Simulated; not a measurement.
# Ag4Ge4, a composed functional: a self-consistent calculation at fixed positions

Program: an electronic-structure code (development build), plane waves with its own PAW datasets. The system is an isolated atom, molecule or cluster in a periodic box.

## Input

Lengths are in Å, energies in eV and positions fractional. Keys for the starting density, mixing and convergence are left out.

```yaml
crystal:
  lattice:
    - [13.20676, 0.0, 0.0]
    - [0.0, 12.386652, 0.0]
    - [0.0, 0.0, 13.091776]
  atoms:
    - { symbol: Ag, position: [0.508873298, 0.530891202, 0.482550242] }
    - { symbol: Ge, position: [0.536513188, 0.549748449, 0.680561952] }
    - { symbol: Ge, position: [0.642508654, 0.640555842, 0.379022449] }
    - { symbol: Ge, position: [0.515252283, 0.337622438, 0.425477354] }
    - { symbol: Ag, position: [0.35252188, 0.636445683, 0.640262549] }
    - { symbol: Ge, position: [0.316656899, 0.620776758, 0.431016604] }
    - { symbol: Ag, position: [0.649411806, 0.434039488, 0.319438048] }
    - { symbol: Ag, position: [0.683343101, 0.662377562, 0.578627231] }
kpoints:
  mp_grid: { grid: [1, 1, 1], shift: [0.0, 0.0, 0.0] }
magnetization:
  spin_polarized: false
scf:
  occupations: { method: fermi_dirac }
  lower_state_search: "off"
hamiltonian:
  pseudopotentials: { kind: paw }
  xc:
    exchange: { pbe: { weight: 1.0, kappa: 0.642, mu: 0.2483 } }
    correlation: pbesol
basis:
  ecutwfc: 420
```

## Result

- Free energy: -47701.2508 eV per cell, -5962.6564 eV per atom (its zero depends on the PAW datasets)
- Energy extrapolated to zero smearing: -47701.1073 eV per cell
- Valence electrons: 132
- k-points at the start of the run: 1
- Spin: not polarised

Electrons near each atom are the smooth valence density's integral over a sphere (radii in Å: Ag 1.40, Ge 1.40). The spheres may overlap, only waves up to 11 Å⁻¹ are summed, and the values aren't ionic charges.

| Atom | Electrons |
|---|---|
| Ag 1 | 18.13 |
| Ge 2 | 12.53 |
| Ge 3 | 12.57 |
| Ge 4 | 12.56 |
| Ag 5 | 17.90 |
| Ge 6 | 12.38 |
| Ag 7 | 17.97 |
| Ag 8 | 17.92 |

Long-wave Fourier components of the smooth valence density, as its integral over the cell times exp(-iG·r), in electrons:

| h k l | d, Å | Re | Im |
|---|---|---|---|
| 1 0 0 | 13.207 | -89.2 | 20.7 |
| 0 0 1 | 13.092 | -94.6 | -4.64 |
| 0 1 0 | 12.387 | -95.4 | 38.3 |
| 1 0 1 | 9.298 | 80.7 | -9.42 |
| 1 0 -1 | 9.298 | 47.6 | -13.5 |
| 1 1 0 | 9.035 | 69.8 | -31.3 |
| 1 -1 0 | 9.035 | 63.8 | 1.72 |
| 0 1 1 | 8.998 | 44.9 | -25.1 |
| 0 1 -1 | 8.998 | 88.7 | -34.8 |
| 1 1 1 | 7.436 | -44.9 | 14.9 |
| 1 1 -1 | 7.436 | -48.0 | 22.0 |
| 1 -1 1 | 7.436 | -76.7 | -3.08 |
| 1 -1 -1 | 7.436 | -19.3 | -7.12 |
| 2 0 0 | 6.603 | 8.33 | -25.6 |

This state isn't known to be the ground state.
